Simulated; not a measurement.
# Cl2H2Ca2, a composed functional: a self-consistent calculation at fixed positions

Program: an electronic-structure code (development build), plane waves with its own PAW datasets. The cell is strained, with displaced atoms. It was generated, and needn't be a real material.

## Input

Lengths are in Å, energies in eV and positions fractional. Keys for the starting density, mixing and convergence are left out.

```yaml
crystal:
  lattice:
    - [3.905412, 0.045983, 0.009662]
    - [0.045983, 3.841074, 0.010008]
    - [0.017185, 0.017801, 7.081983]
  atoms:
    - { symbol: Cl, position: [0.265368, 0.249531, 0.653303] }
    - { symbol: Cl, position: [0.762954, 0.752606, 0.356281] }
    - { symbol: H, position: [0.773209, 0.253065, 0.994628] }
    - { symbol: H, position: [0.258065, 0.759162, 0.99701] }
    - { symbol: Ca, position: [0.252162, 0.252798, 0.192196] }
    - { symbol: Ca, position: [0.757775, 0.743944, 0.801743] }
kpoints:
  mp_grid: { grid: [5, 5, 3], shift: [0.0, 0.5, 0.5] }
magnetization:
  spin_polarized: false
scf:
  occupations: { method: fermi_dirac, width: 0.0448 }
  lower_state_search: "off"
hamiltonian:
  pseudopotentials: { kind: paw }
  xc:
    exchange: { pbe: { weight: 1.0, kappa: 0.526, mu: 0.1525 } }
    correlation: pbesol
basis:
  ecutwfc: 420
```

## Result

- Free energy: -5771.8577 eV per cell, -961.9763 eV per atom (its zero depends on the PAW datasets)
- Energy extrapolated to zero smearing: -5771.8577 eV per cell
- Valence electrons: 36
- k-points at the start of the run: 38
- Spin: not polarised

Electrons near each atom are the smooth valence density's integral over a sphere (radii in Å: Cl 1.28, H 0.66, Ca 1.40). The spheres may overlap, only waves up to 11 Å⁻¹ are summed, and the values aren't ionic charges.

| Atom | Electrons |
|---|---|
| Cl 1 | 6.22 |
| Cl 2 | 6.21 |
| H 3 | 0.64 |
| H 4 | 0.64 |
| Ca 5 | 8.37 |
| Ca 6 | 8.39 |

Long-wave Fourier components of the smooth valence density, as its integral over the cell times exp(-iG·r), in electrons:

| h k l | d, Å | Re | Im |
|---|---|---|---|
| 0 0 1 | 7.082 | 0.46 | 0.40 |
| 1 0 0 | 3.905 | 0.26 | 0.00 |
| 0 1 0 | 3.840 | -0.25 | 0.00 |
| 0 0 2 | 3.541 | -10.5 | -0.13 |
| 1 0 1 | 3.426 | -4.78 | -0.67 |
| 1 0 -1 | 3.412 | 5.12 | -0.20 |
| 0 1 1 | 3.383 | -5.02 | -0.58 |
| 0 1 -1 | 3.369 | 4.76 | -0.25 |
| 1 1 0 | 2.771 | -15.2 | 0.61 |
| 1 -1 0 | 2.706 | 14.7 | -0.83 |
| 1 0 2 | 2.629 | -11.8 | 0.76 |
| 1 0 -2 | 2.617 | 11.6 | -0.60 |
| 0 1 2 | 2.610 | -11.4 | 0.06 |
| 0 1 -2 | 2.597 | 11.7 | 0.10 |

This state isn't known to be the ground state.
